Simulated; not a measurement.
# O6Cr2, PBE0: a self-consistent calculation at fixed positions

Program: an electronic-structure code (development build), plane waves with its own PAW datasets. The cell is strained, with displaced atoms. It was generated, and needn't be a real material.

## Input

Lengths are in Å, energies in eV and positions fractional. Keys for the starting density, mixing and convergence are left out.

```yaml
crystal:
  lattice:
    - [2.38769288, 4.23334052, 0.0191127]
    - [2.35317821, -4.21402408, -0.03813587]
    - [0.0228127, -0.03842217, -5.70478092]
  atoms:
    - { symbol: O, position: [0.12419886, 0.47346273, 0.74064721] }
    - { symbol: O, position: [0.48132227, 0.14879236, 0.23240608] }
    - { symbol: Cr, position: [0.88611931, 0.06721367, 0.7619006] }
    - { symbol: Cr, position: [0.10623617, 0.92549743, 0.25784375] }
    - { symbol: O, position: [0.88989219, 0.88133696, 0.9895443] }
    - { symbol: O, position: [0.8734932, 0.88049601, 0.49060986] }
    - { symbol: O, position: [0.63094289, 0.1981508, 0.77148193] }
    - { symbol: O, position: [0.21455284, 0.64137872, 0.24484708] }
kpoints:
  mp_grid: { grid: [3, 3, 2], shift: [0, 0, 0] }
magnetization:
  spin_polarized: false
scf:
  occupations: { method: fermi_dirac }
hamiltonian:
  pseudopotentials: { kind: paw }
  xc: pbe0
basis:
  ecutwfc: 420
```

## Result

The hybrid ran on the mesh above. Its free energy and density were then corrected to a 4×5×3 mesh, by adding the change that a PBE run showed between the two meshes.

- Free energy: -10147.2899 eV per cell, -1268.4112 eV per atom (its zero depends on the PAW datasets)
- Valence electrons: 64
- k-points at the start of the run: 10
- Spin: not polarised

Electrons near each atom are the smooth valence density's integral over a sphere (radii in Å: O 0.95, Cr 1.40). The spheres may overlap, only waves up to 11 Å⁻¹ are summed, and the values aren't ionic charges.

| Atom | Electrons |
|---|---|
| O 1 | 5.55 |
| O 2 | 5.67 |
| Cr 3 | 16.35 |
| Cr 4 | 16.13 |
| O 5 | 5.92 |
| O 6 | 5.80 |
| O 7 | 5.58 |
| O 8 | 5.52 |

Long-wave Fourier components of the smooth valence density, as its integral over the cell times exp(-iG·r), in electrons:

| h k l | d, Å | Re | Im |
|---|---|---|---|
| 0 0 1 | 5.704 | 1.50 | 0.05 |
| 1 -1 0 | 4.223 | 4.41 | -0.11 |
| 1 0 0 | 4.149 | 20.3 | 1.90 |
| 0 1 0 | 4.120 | 23.1 | 1.59 |
| 1 -1 -1 | 3.417 | 20.9 | 0.25 |
| 1 -1 1 | 3.372 | -22.2 | -0.69 |
| 0 1 1 | 3.361 | 14.5 | -4.12 |
| 1 0 1 | 3.356 | -18.3 | 4.32 |
| 1 0 -1 | 3.354 | 17.0 | -2.69 |
| 0 1 -1 | 3.318 | -12.4 | 1.39 |
| 0 0 2 | 2.852 | -25.6 | 2.75 |
| 2 -1 0 | 2.430 | 7.71 | 14.1 |
| 1 -2 0 | 2.412 | 11.9 | -13.9 |
| 1 -1 -2 | 2.379 | 11.6 | -1.75 |

This state isn't known to be the ground state.
